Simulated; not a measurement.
# CoSe, a composed functional: a self-consistent calculation at fixed positions

Program: an electronic-structure code (development build), plane waves with its own PAW datasets. The cell is a known structure type with other elements put in, at an estimated volume. It was generated, and needn't be a real material.

## Input

Lengths are in Å, energies in eV and positions fractional. Keys for the starting density, mixing and convergence are left out.

```yaml
crystal:
  lattice:
    - [0.0, 2.724153, 2.724153]
    - [2.724153, 0.0, 2.724153]
    - [2.724153, 2.724153, 0.0]
  atoms:
    - { symbol: Co, position: [0.5, 0.5, 0.5] }
    - { symbol: Se, position: [0.0, 0.0, 0.0] }
kpoints:
  mp_grid: { grid: [6, 6, 6], shift: [0.0, 0.0, 0.0] }
magnetization:
  spin_polarized: false
scf:
  occupations: { method: fermi_dirac }
  lower_state_search: "off"
hamiltonian:
  pseudopotentials: { kind: paw }
  xc: { exchange: rpw86, correlation: lyp }
basis:
  ecutwfc: 420
```

## Result

- Free energy: -10654.9375 eV per cell, -5327.4688 eV per atom (its zero depends on the PAW datasets)
- Energy extrapolated to zero smearing: -10654.8719 eV per cell
- Valence electrons: 33
- k-points at the start of the run: 16
- Spin: not polarised

Electrons near each atom are the smooth valence density's integral over a sphere (radii in Å: Co 1.39, Se 1.40). The spheres may overlap, only waves up to 11 Å⁻¹ are summed, and the values aren't ionic charges.

| Atom | Electrons |
|---|---|
| Co 1 | 16.15 |
| Se 2 | 14.94 |

Long-wave Fourier components of the smooth valence density, as the integral over the cell of the density times exp(-iG·r), in electrons:

| h k l | d, Å | Re | Im |
|---|---|---|---|
| 0 0 1 | 3.146 | -1.67 | 0.00 |
| 0 1 0 | 3.146 | -1.67 | 0.00 |
| 1 0 0 | 3.146 | -1.67 | 0.00 |
| 1 1 1 | 3.146 | -1.67 | 0.00 |
| 0 1 1 | 2.724 | 22.1 | 0.00 |
| 1 0 1 | 2.724 | 22.1 | 0.00 |
| 1 1 0 | 2.724 | 22.1 | 0.00 |
| 0 1 -1 | 1.926 | 16.8 | 0.00 |
| 1 0 -1 | 1.926 | 16.8 | 0.00 |
| 1 1 2 | 1.926 | 16.8 | 0.00 |
| 1 2 1 | 1.926 | 16.8 | 0.00 |
| 1 -1 0 | 1.926 | 16.8 | 0.00 |
| 2 1 1 | 1.926 | 16.8 | 0.00 |
| 1 1 -1 | 1.643 | -1.67 | 0.00 |

This state isn't known to be the ground state. Spin polarisation was switched off, and a magnetic state may lie much lower.
